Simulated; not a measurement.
# ScAl2O2C2, PBE: a self-consistent calculation at fixed positions

Program: an electronic-structure code (development build), plane waves with its own PAW datasets. The cell is a crystal's, with a point defect. It was generated, and needn't be a real material.

## Input

Lengths are in Å, energies in eV and positions fractional. Keys for the starting density, mixing and convergence are left out.

```yaml
crystal:
  lattice:
    - [1.660955, 2.843062, -0.044766]
    - [-1.624737, 2.822151, -0.053476]
    - [0.014749, -2.063069, 9.525189]
  atoms:
    - { symbol: Sc, position: [0.981085, 0.001384, 0.000856] }
    - { symbol: Al, position: [0.735078, 0.734015, 0.216525] }
    - { symbol: Al, position: [0.265237, 0.243325, 0.772422] }
    - { symbol: O, position: [0.224031, 0.143282, 0.608955] }
    - { symbol: O, position: [0.793783, 0.807042, 0.414816] }
    - { symbol: C, position: [0.661016, 0.58384, 0.851751] }
    - { symbol: C, position: [0.391098, 0.355768, 0.149765] }
kpoints:
  mp_grid: { grid: [6, 6, 2], shift: [0.0, 0.0, 0.0] }
magnetization:
  spin_polarized: false
scf:
  occupations: { method: fermi_dirac }
  lower_state_search: "off"
hamiltonian:
  pseudopotentials: { kind: paw }
  xc: pbe
basis:
  ecutwfc: 420
```

## Result

- Free energy: -4842.1279 eV per cell, -691.7326 eV per atom (its zero depends on the PAW datasets)
- Energy extrapolated to zero smearing: -4842.0079 eV per cell
- Valence electrons: 37
- k-points at the start of the run: 40
- Spin: not polarised

Electrons near each atom are the smooth valence density's integral over a sphere (radii in Å: Sc 1.40, Al 1.40, O 0.95, C 1.06). The spheres may overlap, only waves up to 11 Å⁻¹ are summed, and the values aren't ionic charges.

| Atom | Electrons |
|---|---|
| Sc 1 | 10.00 |
| Al 2 | 3.11 |
| Al 3 | 4.09 |
| O 4 | 5.51 |
| O 5 | 5.28 |
| C 6 | 3.87 |
| C 7 | 3.93 |

Long-wave Fourier components of the smooth valence density, as its integral over the cell times exp(-iG·r), in electrons:

| h k l | d, Å | Re | Im |
|---|---|---|---|
| 0 0 1 | 9.488 | 5.98 | 0.69 |
| 0 0 2 | 4.744 | 7.54 | -0.90 |
| 0 0 3 | 3.163 | 3.28 | -0.55 |
| 1 0 0 | 2.840 | 4.68 | 1.02 |
| 1 1 -1 | 2.827 | 4.06 | 1.03 |
| 1 0 -1 | 2.809 | 0.00 | 0.54 |
| 0 1 0 | 2.806 | 6.61 | -0.21 |
| 0 1 -1 | 2.784 | -1.68 | -1.68 |
| 1 1 0 | 2.758 | -0.95 | -0.05 |
| 1 1 -2 | 2.663 | 5.10 | 1.21 |
| 1 0 1 | 2.640 | 5.06 | 1.08 |
| 0 1 1 | 2.606 | 2.90 | -0.60 |
| 1 0 -2 | 2.567 | 16.7 | 0.85 |
| 0 1 -2 | 2.555 | 15.9 | 3.03 |

This state isn't known to be the ground state.
